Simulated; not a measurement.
# Bi2Se2, r2SCAN: a self-consistent calculation at fixed positions

Program: an electronic-structure code (development build), plane waves with its own PAW datasets. The cell matches entry 4342497 of the Crystallography Open Database, at 0.987 times its volume per atom.

## Input

Lengths are in Å, energies in eV and positions fractional. Keys for the starting density, mixing and convergence are left out.

```yaml
crystal:
  lattice:
    - [3.06885229, 2.92027273, 0.0]
    - [3.06885229, -2.92027273, 0.0]
    - [0.99723016, 0.0, -11.39383711]
  atoms:
    - { symbol: Bi, position: [0.8018, 0.8018, 0.3518] }
    - { symbol: Bi, position: [0.1982, 0.1982, 0.6482] }
    - { symbol: Se, position: [0.7311, 0.7311, 0.5971] }
    - { symbol: Se, position: [0.2689, 0.2689, 0.4029] }
kpoints:
  mp_grid: { grid: [4, 4, 2], shift: [0.0, 0.0, 0.0] }
magnetization:
  spin_polarized: false
scf:
  occupations: { method: fermi_dirac, width: 0.0505 }
  lower_state_search: "off"
hamiltonian:
  pseudopotentials: { kind: paw }
  xc: r2scan
basis:
  ecutwfc: 500
```

## Result

- Free energy: -35778.1736 eV per cell, -8944.5434 eV per atom (its zero depends on the PAW datasets)
- Energy extrapolated to zero smearing: -35778.1627 eV per cell
- Valence electrons: 62
- k-points at the start of the run: 14
- Spin: not polarised

Electrons near each atom are the smooth valence density's integral over a sphere (radii in Å: Bi 1.40, Se 1.40). The spheres may overlap, only waves up to 11 Å⁻¹ are summed, and the values aren't ionic charges.

| Atom | Electrons |
|---|---|
| Bi 1 | 12.68 |
| Bi 2 | 12.68 |
| Se 3 | 14.96 |
| Se 4 | 14.96 |

Long-wave Fourier components of the smooth valence density, as the integral over the cell of the density times exp(-iG·r), in electrons:

| h k l | d, Å | Re | Im |
|---|---|---|---|
| 0 0 1 | 11.394 | -42.4 | 0.00 |
| 0 0 2 | 5.697 | 2.77 | 0.00 |
| 0 1 0 | 4.223 | 3.58 | 0.00 |
| 1 0 0 | 4.223 | 3.58 | 0.00 |
| 0 1 1 | 4.040 | -0.54 | 0.00 |
| 1 0 1 | 4.040 | -0.54 | 0.00 |
| 0 1 -1 | 3.885 | -2.04 | 0.00 |
| 1 0 -1 | 3.885 | -2.04 | 0.00 |
| 0 0 3 | 3.798 | 24.7 | 0.00 |
| 0 1 2 | 3.495 | 3.07 | 0.00 |
| 1 0 2 | 3.495 | 3.07 | 0.00 |
| 0 1 -2 | 3.299 | -8.34 | 0.00 |
| 1 0 -2 | 3.299 | -8.34 | 0.00 |
| 1 1 0 | 3.057 | -34.1 | 0.00 |

This state isn't known to be the ground state.
